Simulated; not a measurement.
# Mo11, r2SCAN: a self-consistent calculation at fixed positions

Program: an electronic-structure code (development build), plane waves with its own PAW datasets. The cell is a slab in vacuum. It was generated, and needn't be a real material.

## Input

Lengths are in Å, energies in eV and positions fractional. Keys for the starting density, mixing and convergence are left out.

```yaml
crystal:
  lattice:
    - [2.945815, 0.0, 0.0]
    - [1.461613, 2.541826, 0.0]
    - [0.0, 0.0, 37.869977]
  atoms:
    - { symbol: Mo, position: [0.232361, 0.097094, 0.020468] }
    - { symbol: Mo, position: [0.420042, 0.55916, 0.096643] }
    - { symbol: Mo, position: [0.809816, 0.76722, 0.163886] }
    - { symbol: Mo, position: [0.282838, 0.039714, 0.222076] }
    - { symbol: Mo, position: [0.524752, 0.407513, 0.291285] }
    - { symbol: Mo, position: [0.860154, 0.796411, 0.34957] }
    - { symbol: Mo, position: [0.181665, 0.224447, 0.416285] }
    - { symbol: Mo, position: [0.531164, 0.543339, 0.470915] }
    - { symbol: Mo, position: [0.861346, 0.842071, 0.536292] }
    - { symbol: Mo, position: [0.104085, 0.337688, 0.600034] }
    - { symbol: Mo, position: [0.475236, 0.574791, 0.664084] }
kpoints:
  mp_grid: { grid: [7, 7, 1], shift: [0.5, 0.5, 0.0] }
magnetization:
  spin_polarized: false
scf:
  occupations: { method: gaussian, width: 0.154 }
  lower_state_search: "off"
hamiltonian:
  pseudopotentials: { kind: paw }
  xc: r2scan
basis:
  ecutwfc: 500
```

## Result

- Free energy: -54632.9927 eV per cell, -4966.6357 eV per atom (its zero depends on the PAW datasets)
- Energy extrapolated to zero smearing: -54632.9116 eV per cell
- Valence electrons: 154
- k-points at the start of the run: 25
- Spin: not polarised

Electrons near each atom are the smooth valence density's integral over a sphere (radii in Å: Mo 1.40). The spheres may overlap, only waves up to 11 Å⁻¹ are summed, and the values aren't ionic charges.

| Atom | Electrons |
|---|---|
| Mo 1 | 12.25 |
| Mo 2 | 12.33 |
| Mo 3 | 12.59 |
| Mo 4 | 12.57 |
| Mo 5 | 12.56 |
| Mo 6 | 12.58 |
| Mo 7 | 12.69 |
| Mo 8 | 12.71 |
| Mo 9 | 12.49 |
| Mo 10 | 12.50 |
| Mo 11 | 12.39 |

Long-wave Fourier components of the smooth valence density, as its integral over the cell times exp(-iG·r), in electrons:

| h k l | d, Å | Re | Im |
|---|---|---|---|
| 0 0 1 | 37.870 | -34.6 | -46.4 |
| 0 0 2 | 18.935 | 12.2 | -27.8 |
| 0 0 3 | 12.623 | 6.98 | -0.14 |
| 0 0 4 | 9.467 | -6.46 | -1.91 |
| 0 0 5 | 7.574 | 5.51 | -12.4 |
| 0 0 6 | 6.312 | 11.9 | 0.38 |
| 0 0 7 | 5.410 | 1.85 | -5.96 |
| 0 0 8 | 4.734 | -4.85 | -5.96 |
| 0 0 9 | 4.208 | 17.0 | 0.21 |
| 0 0 10 | 3.787 | 5.78 | -3.38 |
| 0 0 11 | 3.443 | 4.56 | -9.81 |
| 0 0 12 | 3.156 | 9.32 | -16.6 |
| 0 0 13 | 2.913 | 7.63 | -1.33 |
| 0 0 14 | 2.705 | -7.76 | -22.6 |

This state isn't known to be the ground state.
